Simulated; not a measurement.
# Eu2ZnH6, PBE: a self-consistent calculation at fixed positions

Program: an electronic-structure code (development build), plane waves with its own PAW datasets. The cell is a known structure type with other elements put in, at an estimated volume. It was generated, and needn't be a real material.

## Input

Lengths are in Å, energies in eV and positions fractional. Keys for the starting density, mixing and convergence are left out.

```yaml
crystal:
  lattice:
    - [5.51393555, 0.0, 0.0]
    - [-2.75696777, 4.77521169, 0.0]
    - [0.0, 0.0, 4.10612164]
  atoms:
    - { symbol: Eu, position: [0.3333, 0.6667, 0.2641] }
    - { symbol: Eu, position: [0.6667, 0.3333, 0.7359] }
    - { symbol: Zn, position: [0.0, 0.0, 0.0] }
    - { symbol: H, position: [0.8221, 0.1779, 0.243] }
    - { symbol: H, position: [0.8221, 0.6442, 0.243] }
    - { symbol: H, position: [0.3558, 0.1779, 0.243] }
    - { symbol: H, position: [0.1779, 0.8221, 0.757] }
    - { symbol: H, position: [0.6442, 0.8221, 0.757] }
    - { symbol: H, position: [0.1779, 0.3558, 0.757] }
kpoints:
  mp_grid: { grid: [4, 4, 5], shift: [0.0, 0.0, 0.0] }
magnetization:
  spin_polarized: true
scf:
  occupations: { method: tetrahedron }
hamiltonian:
  pseudopotentials: { kind: paw }
  xc: pbe
basis:
  ecutwfc: 420
```

## Result

- Free energy: -20950.1673 eV per cell, -2327.7964 eV per atom (its zero depends on the PAW datasets)
- Valence electrons: 52
- k-points at the start of the run: 27
- Spin: collinear
- Total spin moment of the cell: about 14.0 μB

Electrons near each atom are the smooth valence density's integral over a sphere (radii in Å: Eu 1.40, Zn 1.40, H 0.66). The spheres may overlap, only waves up to 11 Å⁻¹ are summed, and the values aren't ionic charges. The spin moments are the program's own, from other spheres that don't overlap.

| Atom | Electrons | Spin moment, μB |
|---|---|---|
| Eu 1 | 14.78 | 6.63 |
| Eu 2 | 14.78 | 6.63 |
| Zn 3 | 11.20 | 0.00 |
| H 4 | 0.63 | -0.02 |
| H 5 | 0.63 | -0.02 |
| H 6 | 0.63 | -0.02 |
| H 7 | 0.63 | -0.02 |
| H 8 | 0.63 | -0.02 |
| H 9 | 0.63 | -0.02 |

Long-wave Fourier components of the smooth valence density, as its integral over the cell times exp(-iG·r), in electrons:

| h k l | d, Å | Re | Im |
|---|---|---|---|
| 1 0 0 | 4.775 | -2.46 | 0.00 |
| 0 1 0 | 4.775 | -2.46 | 0.00 |
| 1 -1 0 | 4.775 | -2.48 | 0.00 |
| 0 0 1 | 4.106 | 7.76 | 0.00 |
| 0 1 1 | 3.113 | 25.2 | 0.00 |
| 0 1 -1 | 3.113 | -6.33 | 0.00 |
| 1 0 1 | 3.113 | -6.33 | 0.00 |
| 1 0 -1 | 3.113 | 25.2 | 0.00 |
| 1 -1 1 | 3.113 | 25.2 | 0.00 |
| 1 -1 -1 | 3.113 | -6.32 | 0.00 |
| 1 1 0 | 2.757 | 24.8 | 0.00 |
| 2 -1 0 | 2.757 | 24.8 | 0.00 |
| 1 -2 0 | 2.757 | 24.8 | 0.00 |
| 2 0 0 | 2.388 | -2.25 | 0.00 |

This state isn't known to be the ground state.
